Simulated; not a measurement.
# Ca2Ni2Ge2H2, a composed functional: a self-consistent calculation at fixed positions

Program: an electronic-structure code (development build), plane waves with its own PAW datasets. The cell is strained, with displaced atoms. It was generated, and needn't be a real material.

## Input

Lengths are in Å, energies in eV and positions fractional. Keys for the starting density, mixing and convergence are left out.

```yaml
crystal:
  lattice:
    - [3.985644, 0.042208, -0.058476]
    - [0.042208, 3.987734, -0.033094]
    - [-0.113453, -0.064207, 7.879649]
  atoms:
    - { symbol: Ca, position: [0.310674, 0.28598, 0.139191] }
    - { symbol: Ca, position: [0.75362, 0.72726, 0.82636] }
    - { symbol: Ni, position: [0.681965, 0.25666, 0.539373] }
    - { symbol: Ni, position: [0.313121, 0.760335, 0.476199] }
    - { symbol: Ge, position: [0.236954, 0.248824, 0.671416] }
    - { symbol: Ge, position: [0.669276, 0.75979, 0.341008] }
    - { symbol: H, position: [0.780168, 0.299673, 0.001112] }
    - { symbol: H, position: [0.236123, 0.768566, 0.011166] }
kpoints:
  mp_grid: { grid: [5, 5, 3], shift: [0.0, 0.0, 0.5] }
magnetization:
  spin_polarized: false
scf:
  occupations: { method: cold, width: 0.1772 }
  lower_state_search: "off"
hamiltonian:
  pseudopotentials: { kind: paw }
  xc: { exchange: slater, correlation: lyp }
basis:
  ecutwfc: 420
```

## Result

- Free energy: -23383.0081 eV per cell, -2922.8760 eV per atom (its zero depends on the PAW datasets)
- Energy extrapolated to zero smearing: -23383.0080 eV per cell
- Valence electrons: 86
- k-points at the start of the run: 38
- Spin: not polarised

Electrons near each atom are the smooth valence density's integral over a sphere (radii in Å: Ca 1.40, Ni 1.38, Ge 1.40, H 0.66). The spheres may overlap, only waves up to 11 Å⁻¹ are summed, and the values aren't ionic charges.

| Atom | Electrons |
|---|---|
| Ca 1 | 8.52 |
| Ca 2 | 8.53 |
| Ni 3 | 18.00 |
| Ni 4 | 18.44 |
| Ge 5 | 13.29 |
| Ge 6 | 14.03 |
| H 7 | 0.61 |
| H 8 | 0.61 |

Long-wave Fourier components of the smooth valence density, as its integral over the cell times exp(-iG·r), in electrons:

| h k l | d, Å | Re | Im |
|---|---|---|---|
| 0 0 1 | 7.876 | -35.2 | 3.18 |
| 0 1 0 | 3.987 | -1.60 | 0.10 |
| 1 0 0 | 3.984 | -18.9 | -1.07 |
| 0 0 2 | 3.938 | 13.7 | -3.18 |
| 1 0 -1 | 3.597 | 11.3 | -6.86 |
| 0 1 -1 | 3.580 | -16.0 | -1.53 |
| 0 1 1 | 3.534 | 11.4 | -2.50 |
| 1 0 1 | 3.514 | 14.1 | 5.93 |
| 1 1 0 | 2.848 | -2.02 | -3.80 |
| 1 0 -2 | 2.842 | 7.32 | 0.13 |
| 0 1 -2 | 2.824 | 36.3 | -1.33 |
| 1 -1 0 | 2.789 | 1.96 | 2.15 |
| 0 1 2 | 2.780 | -34.8 | 1.71 |
| 1 0 2 | 2.761 | -22.5 | -3.09 |

This state isn't known to be the ground state.
